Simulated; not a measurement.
# AlLi2Si2, a composed functional: a self-consistent calculation at fixed positions

Program: an electronic-structure code (development build), plane waves with its own PAW datasets. The cell is a crystal's, with a point defect. It was generated, and needn't be a real material.

## Input

Lengths are in Å, energies in eV and positions fractional. Keys for the starting density, mixing and convergence are left out.

```yaml
crystal:
  lattice:
    - [-2.94835, 5.92075, 2.996585]
    - [2.946775, 0.019624, 2.955763]
    - [2.945729, 2.948729, 0.020671]
  atoms:
    - { symbol: Al, position: [0.49045, 0.505153, 0.006168] }
    - { symbol: Li, position: [0.250429, 0.75834, 0.495014] }
    - { symbol: Li, position: [0.746186, 0.25299, 0.515103] }
    - { symbol: Si, position: [0.118653, 0.382733, 0.260969] }
    - { symbol: Si, position: [0.625605, 0.867228, 0.265992] }
kpoints:
  mp_grid: { grid: [3, 5, 5], shift: [0.0, 0.0, 0.5] }
magnetization:
  spin_polarized: false
scf:
  occupations: { method: fermi_dirac, width: 0.0167 }
  lower_state_search: "off"
hamiltonian:
  pseudopotentials: { kind: paw }
  xc: { exchange: { rpbe: 0.77, slater: 0.23 }, correlation: pbesol }
basis:
  ecutwfc: 420
```

## Result

- Free energy: -2202.1463 eV per cell, -440.4293 eV per atom (its zero depends on the PAW datasets)
- Energy extrapolated to zero smearing: -2202.1448 eV per cell
- Valence electrons: 17
- k-points at the start of the run: 38
- Spin: not polarised

Electrons near each atom are the smooth valence density's integral over a sphere (radii in Å: Al 1.40, Li 1.40, Si 1.40). The spheres may overlap, only waves up to 11 Å⁻¹ are summed, and the values aren't ionic charges.

| Atom | Electrons |
|---|---|
| Al 1 | 2.10 |
| Li 2 | 2.87 |
| Li 3 | 2.85 |
| Si 4 | 2.94 |
| Si 5 | 3.27 |

Long-wave Fourier components of the smooth valence density, as its integral over the cell times exp(-iG·r), in electrons:

| h k l | d, Å | Re | Im |
|---|---|---|---|
| 1 0 0 | 6.847 | -2.18 | -0.01 |
| 0 1 1 | 3.559 | -0.54 | 0.04 |
| 0 1 0 | 3.550 | -0.86 | 0.20 |
| 1 0 1 | 3.543 | -0.92 | -0.04 |
| 2 0 0 | 3.423 | -3.03 | -2.84 |
| 1 1 1 | 3.422 | -2.94 | 3.13 |
| 1 -1 0 | 3.392 | -3.18 | 2.74 |
| 0 0 1 | 3.390 | -3.39 | -2.76 |
| 1 1 0 | 2.955 | 2.12 | -0.15 |
| 2 0 1 | 2.949 | 2.13 | 0.09 |
| 1 -1 -1 | 2.947 | 2.12 | 0.13 |
| 2 1 1 | 2.727 | -0.35 | -0.13 |
| 1 0 -1 | 2.702 | 0.06 | -0.10 |
| 2 -1 0 | 2.701 | -0.29 | -0.07 |

This state isn't known to be the ground state.
